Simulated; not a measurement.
# InKBi2F6, LDA: a self-consistent calculation at fixed positions

Program: an electronic-structure code (development build), plane waves with its own PAW datasets. The cell is a known structure type with other elements put in, at an estimated volume. It was generated, and needn't be a real material.

## Input

Lengths are in Å, energies in eV and positions fractional. Keys for the starting density, mixing and convergence are left out.

```yaml
crystal:
  lattice:
    - [0.0, 4.432805, 4.432805]
    - [4.432805, 0.0, 4.432805]
    - [4.432805, 4.432805, 0.0]
  atoms:
    - { symbol: In, position: [0.0, 0.0, 0.0] }
    - { symbol: K, position: [0.5, 0.5, 0.5] }
    - { symbol: Bi, position: [0.25, 0.25, 0.25] }
    - { symbol: Bi, position: [0.75, 0.75, 0.75] }
    - { symbol: F, position: [0.228, 0.228, 0.772] }
    - { symbol: F, position: [0.772, 0.772, 0.228] }
    - { symbol: F, position: [0.772, 0.228, 0.228] }
    - { symbol: F, position: [0.228, 0.772, 0.772] }
    - { symbol: F, position: [0.228, 0.772, 0.228] }
    - { symbol: F, position: [0.772, 0.228, 0.772] }
kpoints:
  mp_grid: { grid: [4, 4, 4], shift: [0.0, 0.0, 0.0] }
magnetization:
  spin_polarized: false
scf:
  occupations: { method: fermi_dirac }
  lower_state_search: "off"
hamiltonian:
  pseudopotentials: { kind: paw }
  xc: lda
total_charge: 2
basis:
  ecutwfc: 420
```

## Result

- Free energy: -35901.7540 eV per cell, -3590.1754 eV per atom (its zero depends on the PAW datasets)
- Energy extrapolated to zero smearing: -35901.6766 eV per cell
- Valence electrons: 92
- k-points at the start of the run: 8
- Spin: not polarised

Electrons near each atom are the smooth valence density's integral over a sphere (radii in Å: In 1.40, K 1.40, Bi 1.40, F 0.96). The spheres may overlap, only waves up to 11 Å⁻¹ are summed, and the values aren't ionic charges.

| Atom | Electrons |
|---|---|
| In 1 | 12.03 |
| K 2 | 7.98 |
| Bi 3 | 12.16 |
| Bi 4 | 12.16 |
| F 5 | 6.62 |
| F 6 | 6.62 |
| F 7 | 6.62 |
| F 8 | 6.62 |
| F 9 | 6.62 |
| F 10 | 6.62 |

Long-wave Fourier components of the smooth valence density, as its integral over the cell times exp(-iG·r), in electrons:

| h k l | d, Å | Re | Im |
|---|---|---|---|
| 0 0 1 | 5.119 | 8.48 | 0.00 |
| 0 1 0 | 5.119 | 8.48 | 0.00 |
| 1 0 0 | 5.119 | 8.48 | 0.00 |
| 1 1 1 | 5.119 | 8.48 | 0.00 |
| 0 1 1 | 4.433 | 8.55 | 0.00 |
| 1 0 1 | 4.433 | 8.55 | 0.00 |
| 1 1 0 | 4.433 | 8.55 | 0.00 |
| 0 1 -1 | 3.135 | 18.9 | 0.00 |
| 1 0 -1 | 3.135 | 18.9 | 0.00 |
| 1 1 2 | 3.135 | 18.9 | 0.00 |
| 1 2 1 | 3.135 | 18.9 | 0.00 |
| 1 -1 0 | 3.135 | 18.9 | 0.00 |
| 2 1 1 | 3.135 | 18.9 | 0.00 |
| 0 1 2 | 2.673 | 0.96 | 0.00 |

This state isn't known to be the ground state.
